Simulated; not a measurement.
# La4Si4, PBE: a self-consistent calculation at fixed positions

Program: an electronic-structure code (development build), plane waves with its own PAW datasets. The cell is a known structure type with other elements put in, at an estimated volume. It was generated, and needn't be a real material.

## Input

Lengths are in Å, energies in eV and positions fractional. Keys for the starting density, mixing and convergence are left out.

```yaml
crystal:
  lattice:
    - [5.541195, 0.0, 0.0]
    - [0.0, 5.541195, 0.0]
    - [0.0, 0.0, 5.541195]
  atoms:
    - { symbol: La, position: [0.14, 0.14, 0.14] }
    - { symbol: La, position: [0.36, 0.86, 0.64] }
    - { symbol: La, position: [0.64, 0.36, 0.86] }
    - { symbol: La, position: [0.86, 0.64, 0.36] }
    - { symbol: Si, position: [0.84, 0.84, 0.84] }
    - { symbol: Si, position: [0.66, 0.16, 0.34] }
    - { symbol: Si, position: [0.34, 0.66, 0.16] }
    - { symbol: Si, position: [0.16, 0.34, 0.66] }
kpoints:
  mp_grid: { grid: [3, 3, 3], shift: [0.5, 0.5, 0.5] }
magnetization:
  spin_polarized: false
scf:
  occupations: { method: fermi_dirac, width: 0.0163 }
  lower_state_search: "off"
hamiltonian:
  pseudopotentials: { kind: paw }
  xc: pbe
basis:
  ecutwfc: 420
```

## Result

- Free energy: -27543.3311 eV per cell, -3442.9164 eV per atom (its zero depends on the PAW datasets)
- Energy extrapolated to zero smearing: -27543.3242 eV per cell
- Valence electrons: 60
- k-points at the start of the run: 4
- Spin: not polarised

Electrons near each atom are the smooth valence density's integral over a sphere (radii in Å: La 1.40, Si 1.40). The spheres may overlap, only waves up to 11 Å⁻¹ are summed, and the values aren't ionic charges.

| Atom | Electrons |
|---|---|
| La 1 | 8.53 |
| La 2 | 8.53 |
| La 3 | 8.53 |
| La 4 | 8.53 |
| Si 5 | 3.37 |
| Si 6 | 3.37 |
| Si 7 | 3.37 |
| Si 8 | 3.37 |

Long-wave Fourier components of the smooth valence density, as the integral over the cell of the density times exp(-iG·r), in electrons:

| h k l | d, Å | Re | Im |
|---|---|---|---|
| 0 1 1 | 3.918 | 0.00 | -7.97 |
| 0 1 -1 | 3.918 | 0.00 | -7.97 |
| 1 0 1 | 3.918 | 0.00 | -7.97 |
| 1 0 -1 | 3.918 | 0.00 | 7.97 |
| 1 1 0 | 3.918 | 0.00 | -7.97 |
| 1 -1 0 | 3.918 | 0.00 | -7.97 |
| 1 1 1 | 3.199 | 5.60 | 4.98 |
| 1 1 -1 | 3.199 | 5.60 | -4.98 |
| 1 -1 1 | 3.199 | 5.60 | -4.98 |
| 1 -1 -1 | 3.199 | 5.60 | 4.98 |
| 0 0 2 | 2.771 | -4.12 | 0.00 |
| 0 2 0 | 2.771 | -4.12 | 0.00 |
| 2 0 0 | 2.771 | -4.12 | 0.00 |
| 0 1 2 | 2.478 | 0.00 | -5.94 |

This state isn't known to be the ground state.
